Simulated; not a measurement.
# CaIrCl3, PBE0: a self-consistent calculation at fixed positions

Program: an electronic-structure code (development build), plane waves with its own PAW datasets. The cell is a known structure type with other elements put in, at an estimated volume. It was generated, and needn't be a real material.

## Input

Lengths are in Å, energies in eV and positions fractional. Keys for the starting density, mixing and convergence are left out.

```yaml
crystal:
  lattice:
    - [4.767855, 0.0, 0.0]
    - [0.0, 4.767855, 0.0]
    - [0.0, 0.0, 4.767855]
  atoms:
    - { symbol: Ca, position: [0.5, 0.5, 0.5] }
    - { symbol: Ir, position: [0.0, 0.0, 0.0] }
    - { symbol: Cl, position: [0.0, 0.5, 0.0] }
    - { symbol: Cl, position: [0.5, 0.0, 0.0] }
    - { symbol: Cl, position: [0.0, 0.0, 0.5] }
kpoints:
  mp_grid: { grid: [2, 2, 2], shift: [0, 0, 0] }
magnetization:
  spin_polarized: false
scf:
  occupations: { method: fermi_dirac, width: 0.021 }
hamiltonian:
  pseudopotentials: { kind: paw }
  xc: pbe0
basis:
  ecutwfc: 420
```

## Result

The hybrid ran on the mesh above. Its free energy and density were then corrected to a 4×4×4 mesh, by adding the change that a PBE run showed between the two meshes.

- Free energy: -16996.5483 eV per cell, -3399.3097 eV per atom (its zero depends on the PAW datasets)
- Valence electrons: 48
- k-points at the start of the run: 4
- Spin: not polarised

Electrons near each atom are the smooth valence density's integral over a sphere (radii in Å: Ca 1.40, Ir 1.40, Cl 1.28). The spheres may overlap, only waves up to 11 Å⁻¹ are summed, and the values aren't ionic charges.

| Atom | Electrons |
|---|---|
| Ca 1 | 8.12 |
| Ir 2 | 16.30 |
| Cl 3 | 6.39 |
| Cl 4 | 6.39 |
| Cl 5 | 6.39 |

Long-wave Fourier components of the smooth valence density, as its integral over the cell times exp(-iG·r), in electrons:

| h k l | d, Å | Re | Im |
|---|---|---|---|
| 0 0 1 | 4.768 | 11.7 | 0.00 |
| 0 1 0 | 4.768 | 11.7 | 0.00 |
| 1 0 0 | 4.768 | 11.7 | 0.00 |
| 0 1 1 | 3.371 | 13.0 | 0.00 |
| 0 1 -1 | 3.371 | 13.0 | 0.00 |
| 1 0 1 | 3.371 | 13.0 | 0.00 |
| 1 0 -1 | 3.371 | 13.0 | 0.00 |
| 1 1 0 | 3.371 | 13.0 | 0.00 |
| 1 -1 0 | 3.371 | 13.0 | 0.00 |
| 1 1 1 | 2.753 | -5.12 | 0.00 |
| 1 1 -1 | 2.753 | -5.12 | 0.00 |
| 1 -1 1 | 2.753 | -5.12 | 0.00 |
| 1 -1 -1 | 2.753 | -5.12 | 0.00 |
| 0 0 2 | 2.384 | 19.0 | 0.00 |

This state isn't known to be the ground state.
